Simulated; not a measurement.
# Al2LiPd, PBE: a self-consistent calculation at fixed positions

Program: an electronic-structure code (development build), plane waves with its own PAW datasets. The cell is strained, with displaced atoms. It was generated, and needn't be a real material.

## Input

Lengths are in Å, energies in eV and positions fractional. Keys for the starting density, mixing and convergence are left out.

```yaml
crystal:
  lattice:
    - [0.064775, 3.036842, 3.092172]
    - [3.121747, -0.013713, 3.170659]
    - [3.049514, 3.043096, 0.058521]
  atoms:
    - { symbol: Al, position: [0.186285, 0.306998, 0.32325] }
    - { symbol: Al, position: [0.747498, 0.779203, 0.732972] }
    - { symbol: Li, position: [0.043645, 0.008809, 0.944352] }
    - { symbol: Pd, position: [0.47488, 0.512223, 0.501574] }
kpoints:
  mp_grid: { grid: [5, 5, 5], shift: [0.0, 0.0, 0.0] }
magnetization:
  spin_polarized: false
scf:
  occupations: { method: fermi_dirac }
  lower_state_search: "off"
hamiltonian:
  pseudopotentials: { kind: paw }
  xc: pbe
basis:
  ecutwfc: 420
```

## Result

- Free energy: -8254.3725 eV per cell, -2063.5931 eV per atom (its zero depends on the PAW datasets)
- Energy extrapolated to zero smearing: -8254.3553 eV per cell
- Valence electrons: 27
- k-points at the start of the run: 63
- Spin: not polarised

Electrons near each atom are the smooth valence density's integral over a sphere (radii in Å: Al 1.40, Li 1.40, Pd 1.40). The spheres may overlap, only waves up to 11 Å⁻¹ are summed, and the values aren't ionic charges.

| Atom | Electrons |
|---|---|
| Al 1 | 2.27 |
| Al 2 | 2.19 |
| Li 3 | 3.19 |
| Pd 4 | 17.54 |

Long-wave Fourier components of the smooth valence density, as its integral over the cell times exp(-iG·r), in electrons:

| h k l | d, Å | Re | Im |
|---|---|---|---|
| 0 1 0 | 3.604 | -11.3 | 0.94 |
| 1 1 1 | 3.583 | -10.7 | -1.00 |
| 0 0 1 | 3.493 | -11.5 | 0.94 |
| 1 0 0 | 3.484 | -10.5 | -2.54 |
| 1 1 0 | 3.100 | 12.6 | 0.41 |
| 0 1 1 | 3.051 | 12.7 | 0.02 |
| 1 0 1 | 3.047 | 12.5 | 1.87 |
| 1 2 1 | 2.224 | 9.92 | -0.05 |
| 0 1 -1 | 2.180 | 9.53 | -1.14 |
| 2 1 1 | 2.166 | 9.24 | 1.47 |
| 1 -1 0 | 2.158 | 9.23 | 1.49 |
| 1 1 2 | 2.154 | 9.37 | 1.11 |
| 1 0 -1 | 2.128 | 8.91 | 0.40 |
| 1 2 0 | 1.891 | -5.33 | -0.59 |

This state isn't known to be the ground state.
